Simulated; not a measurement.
# Ca2F6MnW, PBE: a self-consistent calculation at fixed positions

Program: an electronic-structure code (development build), plane waves with its own PAW datasets. The cell is a known structure type with other elements put in, at an estimated volume. It was generated, and needn't be a real material.

## Input

Lengths are in Å, energies in eV and positions fractional. Keys for the starting density, mixing and convergence are left out.

```yaml
crystal:
  lattice:
    - [0.0, 4.110599, 4.110599]
    - [4.110599, 0.0, 4.110599]
    - [4.110599, 4.110599, 0.0]
  atoms:
    - { symbol: Ca, position: [0.25, 0.25, 0.25] }
    - { symbol: Ca, position: [0.75, 0.75, 0.75] }
    - { symbol: F, position: [0.75, 0.25, 0.25] }
    - { symbol: F, position: [0.25, 0.75, 0.25] }
    - { symbol: F, position: [0.25, 0.75, 0.75] }
    - { symbol: F, position: [0.75, 0.25, 0.75] }
    - { symbol: F, position: [0.25, 0.25, 0.75] }
    - { symbol: F, position: [0.75, 0.75, 0.25] }
    - { symbol: Mn, position: [0.0, 0.0, 0.0] }
    - { symbol: W, position: [0.5, 0.5, 0.5] }
kpoints:
  mp_grid: { grid: [4, 4, 4], shift: [0.0, 0.0, 0.0] }
magnetization:
  spin_polarized: false
scf:
  occupations: { method: fermi_dirac }
  lower_state_search: "off"
hamiltonian:
  pseudopotentials: { kind: paw }
  xc: pbe
basis:
  ecutwfc: 420
```

## Result

- Free energy: -22765.4661 eV per cell, -2276.5466 eV per atom (its zero depends on the PAW datasets)
- Energy extrapolated to zero smearing: -22765.2425 eV per cell
- Valence electrons: 91
- k-points at the start of the run: 8
- Spin: not polarised

Electrons near each atom are the smooth valence density's integral over a sphere (radii in Å: Ca 1.40, F 0.96, Mn 1.40, W 1.40). The spheres may overlap, only waves up to 11 Å⁻¹ are summed, and the values aren't ionic charges.

| Atom | Electrons |
|---|---|
| Ca 1 | 8.32 |
| Ca 2 | 8.32 |
| F 3 | 6.74 |
| F 4 | 6.74 |
| F 5 | 6.74 |
| F 6 | 6.74 |
| F 7 | 6.74 |
| F 8 | 6.74 |
| Mn 9 | 14.76 |
| W 10 | 12.87 |

Long-wave Fourier components of the smooth valence density, as its integral over the cell times exp(-iG·r), in electrons:

| h k l | d, Å | Re | Im |
|---|---|---|---|
| 0 0 1 | 4.747 | 2.17 | 0.00 |
| 0 1 0 | 4.747 | 2.17 | 0.00 |
| 1 0 0 | 4.747 | 2.17 | 0.00 |
| 1 1 1 | 4.747 | 2.17 | 0.00 |
| 0 1 1 | 4.111 | 20.3 | 0.00 |
| 1 0 1 | 4.111 | 20.3 | 0.00 |
| 1 1 0 | 4.111 | 20.3 | 0.00 |
| 0 1 -1 | 2.907 | 17.6 | 0.00 |
| 1 0 -1 | 2.907 | 17.6 | 0.00 |
| 1 1 2 | 2.907 | 17.6 | 0.00 |
| 1 2 1 | 2.907 | 17.6 | 0.00 |
| 1 -1 0 | 2.907 | 17.6 | 0.00 |
| 2 1 1 | 2.907 | 17.6 | 0.00 |
| 0 1 2 | 2.479 | 3.42 | 0.00 |

This state isn't known to be the ground state.
